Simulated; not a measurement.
# V2Nd6, PBE: a self-consistent calculation at fixed positions

Program: an electronic-structure code (development build), plane waves with its own PAW datasets. The cell is a known structure type with other elements put in, at an estimated volume. It was generated, and needn't be a real material.

## Input

Lengths are in Å, energies in eV and positions fractional. Keys for the starting density, mixing and convergence are left out.

```yaml
crystal:
  lattice:
    - [5.05181148, 5.05181148, 0.0]
    - [0.0, 5.05181148, 5.05181148]
    - [5.05181148, 0.0, 5.05181148]
  atoms:
    - { symbol: V, position: [0.0, 0.0, 0.0] }
    - { symbol: V, position: [0.5, 0.5, 0.5] }
    - { symbol: Nd, position: [0.0, 0.5, 0.0] }
    - { symbol: Nd, position: [0.5, 0.0, 0.5] }
    - { symbol: Nd, position: [0.0, 0.0, 0.5] }
    - { symbol: Nd, position: [0.5, 0.5, 0.0] }
    - { symbol: Nd, position: [0.0, 0.5, 0.5] }
    - { symbol: Nd, position: [0.5, 0.0, 0.0] }
kpoints:
  mp_grid: { grid: [3, 3, 3], shift: [0.0, 0.0, 0.0] }
magnetization:
  spin_polarized: true
scf:
  occupations: { method: fermi_dirac }
hamiltonian:
  pseudopotentials: { kind: paw }
  xc: pbe
basis:
  ecutwfc: 420
```

## Result

- Free energy: -49807.6642 eV per cell, -6225.9580 eV per atom (its zero depends on the PAW datasets)
- Energy extrapolated to zero smearing: -49807.2320 eV per cell
- Valence electrons: 110
- k-points at the start of the run: 14 (the crystal's symmetry wasn't imposed)
- Spin: collinear
- Total spin moment of the cell: about 17.4 μB

Electrons near each atom are the smooth valence density's integral over a sphere (radii in Å: V 1.40, Nd 1.40). The spheres may overlap, only waves up to 11 Å⁻¹ are summed, and the values aren't ionic charges. The spin moments are the program's own, from other spheres that don't overlap.

| Atom | Electrons | Spin moment, μB |
|---|---|---|
| V 1 | 11.70 | -2.87 |
| V 2 | 11.70 | -2.87 |
| Nd 3 | 11.59 | 3.66 |
| Nd 4 | 11.59 | 3.66 |
| Nd 5 | 11.59 | 3.66 |
| Nd 6 | 11.59 | 3.66 |
| Nd 7 | 11.59 | 3.66 |
| Nd 8 | 11.59 | 3.66 |

Long-wave Fourier components of the smooth valence density, as its integral over the cell times exp(-iG·r), in electrons:

| h k l | d, Å | Re | Im |
|---|---|---|---|
| 0 1 1 | 5.052 | 1.13 | 0.00 |
| 1 0 1 | 5.052 | 1.12 | 0.00 |
| 1 1 0 | 5.052 | 1.13 | 0.00 |
| 0 1 -1 | 3.572 | 2.75 | 0.00 |
| 1 0 -1 | 3.572 | 2.75 | 0.00 |
| 1 1 2 | 3.572 | 2.75 | 0.00 |
| 1 2 1 | 3.572 | 2.75 | 0.00 |
| 1 -1 0 | 3.572 | 2.75 | 0.00 |
| 2 1 1 | 3.572 | 2.75 | 0.00 |
| 0 0 2 | 2.917 | 54.2 | 0.00 |
| 0 2 0 | 2.917 | 54.2 | 0.00 |
| 2 0 0 | 2.917 | 54.2 | 0.00 |
| 2 2 2 | 2.917 | 54.2 | 0.00 |
| 0 2 2 | 2.526 | 45.6 | 0.00 |

This state isn't known to be the ground state. An open f shell has many self-consistent states, and a run often ends in a higher one.
